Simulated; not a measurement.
# Ag2La2Sb4, PBE: a self-consistent calculation at fixed positions

Program: an electronic-structure code (development build), plane waves with its own PAW datasets. The cell is disordered. It was generated, and needn't be a real material.

## Input

Lengths are in Å, energies in eV and positions fractional. Keys for the starting density, mixing and convergence are left out.

```yaml
crystal:
  lattice:
    - [5.326754, -1.338032, 1.795382]
    - [0.518758, 6.478647, 0.157201]
    - [0.111399, 0.696252, 6.622335]
  atoms:
    - { symbol: Ag, position: [0.079158, 0.793468, 0.5838] }
    - { symbol: Ag, position: [0.308583, 0.209053, 0.618517] }
    - { symbol: La, position: [0.629887, 0.682576, 0.385519] }
    - { symbol: La, position: [0.960498, 0.234712, 0.30464] }
    - { symbol: Sb, position: [0.491307, 0.087051, 0.136148] }
    - { symbol: Sb, position: [0.856557, 0.360182, 0.779242] }
    - { symbol: Sb, position: [0.445802, 0.578711, 0.984537] }
    - { symbol: Sb, position: [0.130849, 0.874234, 0.98395] }
kpoints:
  mp_grid: { grid: [4, 3, 3], shift: [0.5, 0.5, 0.5] }
magnetization:
  spin_polarized: false
scf:
  occupations: { method: fermi_dirac }
  lower_state_search: "off"
hamiltonian:
  pseudopotentials: { kind: paw }
  xc: pbe
basis:
  ecutwfc: 420
```

## Result

- Free energy: -53620.6486 eV per cell, -6702.5811 eV per atom (its zero depends on the PAW datasets)
- Energy extrapolated to zero smearing: -53620.5579 eV per cell
- Valence electrons: 120
- k-points at the start of the run: 18
- Spin: not polarised

Electrons near each atom are the smooth valence density's integral over a sphere (radii in Å: Ag 1.40, La 1.40, Sb 1.40). The spheres may overlap, only waves up to 11 Å⁻¹ are summed, and the values aren't ionic charges.

| Atom | Electrons |
|---|---|
| Ag 1 | 18.03 |
| Ag 2 | 18.02 |
| La 3 | 8.20 |
| La 4 | 8.22 |
| Sb 5 | 13.15 |
| Sb 6 | 13.11 |
| Sb 7 | 13.11 |
| Sb 8 | 13.14 |

Long-wave Fourier components of the smooth valence density, as its integral over the cell times exp(-iG·r), in electrons:

| h k l | d, Å | Re | Im |
|---|---|---|---|
| 0 1 0 | 6.317 | 6.83 | -2.15 |
| 0 0 1 | 6.243 | 0.28 | 12.4 |
| 1 0 0 | 5.401 | 2.87 | -20.1 |
| 1 0 1 | 4.963 | -5.67 | 17.8 |
| 0 1 1 | 4.919 | 1.75 | -5.23 |
| 1 -1 0 | 4.581 | 0.88 | -25.5 |
| 0 1 -1 | 4.079 | -5.09 | 12.3 |
| 1 -1 1 | 3.973 | 5.01 | 9.23 |
| 1 1 1 | 3.836 | 17.5 | 1.05 |
| 1 1 0 | 3.752 | 9.10 | -5.31 |
| 1 0 -1 | 3.552 | -22.8 | -11.3 |
| 1 -1 -1 | 3.466 | -24.0 | 8.12 |
| 1 0 2 | 3.190 | -27.4 | -15.8 |
| 0 2 0 | 3.159 | -22.2 | -1.29 |

This state isn't known to be the ground state.
